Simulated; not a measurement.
# YbSe3TbRb, r2SCAN: a self-consistent calculation at fixed positions

Program: an electronic-structure code (development build), plane waves with its own PAW datasets. The cell is a stack of two films. It was generated, and needn't be a real material.

## Input

Lengths are in Å, energies in eV and positions fractional. Keys for the starting density, mixing and convergence are left out.

```yaml
crystal:
  lattice:
    - [4.271461, -0.044088, -0.002297]
    - [2.097546, 3.662616, -0.110801]
    - [-0.00656, -0.361567, 11.518147]
  atoms:
    - { symbol: Yb, position: [0.074593, 0.310506, 0.224171], spin: 1.0 }
    - { symbol: Se, position: [0.429351, 0.566383, 0.070928], spin: 0.0 }
    - { symbol: Se, position: [0.498026, 0.903066, 0.400886], spin: 0.0 }
    - { symbol: Se, position: [0.818413, 0.259078, 0.795], spin: 0.0 }
    - { symbol: Tb, position: [0.458507, 0.938791, 0.898299], spin: -6.0 }
    - { symbol: Rb, position: [0.168638, 0.625915, 0.585869], spin: 0.0 }
kpoints:
  mp_grid: { grid: [5, 5, 2], shift: [0.5, 0.5, 0.0] }
magnetization:
  spin_polarized: true
scf:
  occupations: { method: fermi_dirac }
hamiltonian:
  pseudopotentials: { kind: paw }
  xc: r2scan
basis:
  ecutwfc: 500
```

## Result

- Free energy: -43485.6799 eV per cell, -7247.6133 eV per atom (its zero depends on the PAW datasets)
- Energy extrapolated to zero smearing: -43485.5984 eV per cell
- Valence electrons: 100
- k-points at the start of the run: 26
- Spin: collinear
- Total spin moment of the cell: about -5.5 μB

Electrons near each atom are the smooth valence density's integral over a sphere (radii in Å: Yb 1.40, Se 1.40, Tb 1.40, Rb 1.40). The spheres may overlap, only waves up to 11 Å⁻¹ are summed, and the values aren't ionic charges. The spin moments are the program's own, from other spheres that don't overlap.

| Atom | Electrons | Spin moment, μB |
|---|---|---|
| Yb 1 | 21.93 | 0.23 |
| Se 2 | 15.19 | 0.01 |
| Se 3 | 15.06 | 0.01 |
| Se 4 | 15.28 | 0.03 |
| Tb 5 | 16.83 | -5.72 |
| Rb 6 | 7.52 | 0.00 |

Long-wave Fourier components of the smooth valence density, as its integral over the cell times exp(-iG·r), in electrons:

| h k l | d, Å | Re | Im |
|---|---|---|---|
| 0 0 1 | 11.502 | 16.7 | -8.65 |
| 0 0 2 | 5.751 | -10.5 | 12.8 |
| 0 0 3 | 3.834 | -15.8 | 1.79 |
| 1 0 0 | 3.727 | -12.4 | -10.5 |
| 0 1 0 | 3.679 | -0.05 | -8.52 |
| 1 1 0 | 3.661 | -9.55 | -27.6 |
| 1 0 1 | 3.576 | -25.0 | -6.99 |
| 0 1 -1 | 3.568 | -3.34 | -16.7 |
| 1 1 -1 | 3.521 | 18.3 | -26.5 |
| 1 0 -1 | 3.516 | 8.46 | 3.54 |
| 1 1 1 | 3.456 | 2.14 | 10.7 |
| 0 1 1 | 3.443 | -9.96 | 3.72 |
| 0 1 -2 | 3.189 | 7.68 | 0.20 |
| 1 0 2 | 3.170 | -42.9 | -25.5 |

This state isn't known to be the ground state. An open f shell has many self-consistent states, and a run often ends in a higher one.
